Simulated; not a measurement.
# Te4S6, a composed functional: a self-consistent calculation at fixed positions

Program: an electronic-structure code (development build), plane waves with its own PAW datasets. The cell is a known structure type with other elements put in, at an estimated volume. It was generated, and needn't be a real material.

## Input

Lengths are in Å, energies in eV and positions fractional. Keys for the starting density, mixing and convergence are left out.

```yaml
crystal:
  lattice:
    - [0.0, 3.872629, 0.0]
    - [6.940622, -1.936314, 0.0]
    - [0.842447, 0.0, -9.629213]
  atoms:
    - { symbol: Te, position: [0.205, 0.41, 0.855] }
    - { symbol: Te, position: [0.795, 0.59, 0.145] }
    - { symbol: Te, position: [0.615, 0.23, 0.555] }
    - { symbol: Te, position: [0.385, 0.77, 0.445] }
    - { symbol: S, position: [0.032, 0.064, 0.718] }
    - { symbol: S, position: [0.968, 0.936, 0.282] }
    - { symbol: S, position: [0.78, 0.56, 0.663] }
    - { symbol: S, position: [0.22, 0.44, 0.337] }
    - { symbol: S, position: [0.375, 0.75, 0.966] }
    - { symbol: S, position: [0.625, 0.25, 0.034] }
kpoints:
  mp_grid: { grid: [5, 3, 2], shift: [0.5, 0.0, 0.0] }
magnetization:
  spin_polarized: false
scf:
  occupations: { method: fermi_dirac }
  lower_state_search: "off"
hamiltonian:
  pseudopotentials: { kind: paw }
  xc: { exchange: { slater: 0.16, rpw86: 0.84 }, correlation: vwn5 }
basis:
  ecutwfc: 420
```

## Result

- Free energy: -33731.7090 eV per cell, -3373.1709 eV per atom (its zero depends on the PAW datasets)
- Energy extrapolated to zero smearing: -33731.5599 eV per cell
- Valence electrons: 100
- k-points at the start of the run: 16
- Spin: not polarised

Electrons near each atom are the smooth valence density's integral over a sphere (radii in Å: Te 1.40, S 1.32). The spheres may overlap, only waves up to 11 Å⁻¹ are summed, and the values aren't ionic charges.

| Atom | Electrons |
|---|---|
| Te 1 | 13.90 |
| Te 2 | 13.90 |
| Te 3 | 13.93 |
| Te 4 | 13.93 |
| S 5 | 5.13 |
| S 6 | 5.13 |
| S 7 | 5.23 |
| S 8 | 5.23 |
| S 9 | 5.15 |
| S 10 | 5.15 |

Long-wave Fourier components of the smooth valence density, as its integral over the cell times exp(-iG·r), in electrons:

| h k l | d, Å | Re | Im |
|---|---|---|---|
| 0 0 1 | 9.629 | -6.95 | 0.00 |
| 0 1 0 | 6.914 | -20.2 | 0.00 |
| 0 1 1 | 5.864 | 4.79 | 0.00 |
| 0 1 -1 | 5.398 | -32.2 | 0.00 |
| 0 0 2 | 4.815 | 8.99 | 0.00 |
| 0 1 2 | 4.123 | -0.55 | 0.00 |
| 0 1 -2 | 3.799 | 8.08 | 0.00 |
| 1 0 0 | 3.729 | -7.09 | 0.00 |
| 1 -1 0 | 3.729 | -7.09 | 0.00 |
| 1 0 1 | 3.505 | 20.0 | 0.00 |
| 1 -1 -1 | 3.505 | 20.0 | 0.00 |
| 0 2 0 | 3.457 | -8.57 | 0.00 |
| 1 0 -1 | 3.450 | 4.01 | 0.00 |
| 1 -1 1 | 3.450 | 4.01 | 0.00 |

This state isn't known to be the ground state.
